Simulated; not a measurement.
# Zn4Au2O8, a composed functional: a self-consistent calculation at fixed positions

Program: an electronic-structure code (development build), plane waves with its own PAW datasets. The cell is a known structure type with other elements put in, then strained and with its atoms displaced. It was generated, and needn't be a real material.

## Input

Lengths are in Å, energies in eV and positions fractional. Keys for the starting density, mixing and convergence are left out.

```yaml
crystal:
  lattice:
    - [-0.0796, 4.280968, 4.301099]
    - [4.340795, -0.162987, 4.384487]
    - [4.14648, 4.17004, 0.031328]
  atoms:
    - { symbol: Zn, position: [0.535124, 0.461557, 0.478815] }
    - { symbol: Zn, position: [0.021487, 0.51078, 0.458028] }
    - { symbol: Zn, position: [0.515396, 0.51982, 0.962345] }
    - { symbol: Zn, position: [0.54146, 0.991845, 0.503736] }
    - { symbol: Au, position: [0.860355, 0.855942, 0.900522] }
    - { symbol: Au, position: [0.087199, 0.123121, 0.133505] }
    - { symbol: O, position: [0.265223, 0.222937, 0.245242] }
    - { symbol: O, position: [0.215452, 0.709589, 0.771543] }
    - { symbol: O, position: [0.293957, 0.205593, 0.786282] }
    - { symbol: O, position: [0.75136, 0.221253, 0.766047] }
    - { symbol: O, position: [0.737291, 0.262146, 0.255179] }
    - { symbol: O, position: [0.782696, 0.756845, 0.762411] }
    - { symbol: O, position: [0.225175, 0.739635, 0.247792] }
    - { symbol: O, position: [0.790803, 0.739891, 0.254225] }
kpoints:
  mp_grid: { grid: [4, 4, 4], shift: [0.5, 0.5, 0.0] }
magnetization:
  spin_polarized: false
scf:
  occupations: { method: fermi_dirac }
  lower_state_search: "off"
hamiltonian:
  pseudopotentials: { kind: paw }
  xc:
    exchange: { pbe: { weight: 1.0, kappa: 1.183, mu: 0.1909 } }
    correlation: lda
basis:
  ecutwfc: 420
```

## Result

- Free energy: -44342.1910 eV per cell, -3167.2994 eV per atom (its zero depends on the PAW datasets)
- Energy extrapolated to zero smearing: -44342.0767 eV per cell
- Valence electrons: 134
- k-points at the start of the run: 32
- Spin: not polarised

Electrons near each atom are the smooth valence density's integral over a sphere (radii in Å: Zn 1.40, Au 1.40, O 0.95). The spheres may overlap, only waves up to 11 Å⁻¹ are summed, and the values aren't ionic charges.

| Atom | Electrons |
|---|---|
| Zn 1 | 11.60 |
| Zn 2 | 11.73 |
| Zn 3 | 11.21 |
| Zn 4 | 11.32 |
| Au 5 | 20.27 |
| Au 6 | 19.11 |
| O 7 | 5.64 |
| O 8 | 5.74 |
| O 9 | 5.81 |
| O 10 | 5.70 |
| O 11 | 5.95 |
| O 12 | 6.24 |
| O 13 | 5.72 |
| O 14 | 5.93 |

Long-wave Fourier components of the smooth valence density, as its integral over the cell times exp(-iG·r), in electrons:

| h k l | d, Å | Re | Im |
|---|---|---|---|
| 0 1 0 | 5.141 | 1.76 | 1.46 |
| 1 0 0 | 5.011 | 5.31 | 8.12 |
| 1 1 1 | 4.887 | -3.15 | -5.43 |
| 0 0 1 | 4.840 | 5.30 | -4.10 |
| 1 1 0 | 4.326 | 0.32 | 8.45 |
| 1 0 1 | 4.300 | 2.76 | -7.91 |
| 0 1 1 | 4.276 | -0.62 | 4.80 |
| 1 -1 0 | 3.133 | 21.8 | -3.93 |
| 1 2 1 | 3.081 | -23.6 | -1.17 |
| 0 1 -1 | 3.066 | 23.1 | 2.66 |
| 2 1 1 | 3.033 | -20.8 | -0.46 |
| 1 0 -1 | 3.002 | 22.7 | 6.45 |
| 1 1 2 | 2.940 | -23.0 | -2.24 |
| 1 -1 1 | 2.654 | 30.8 | 2.70 |

This state isn't known to be the ground state.
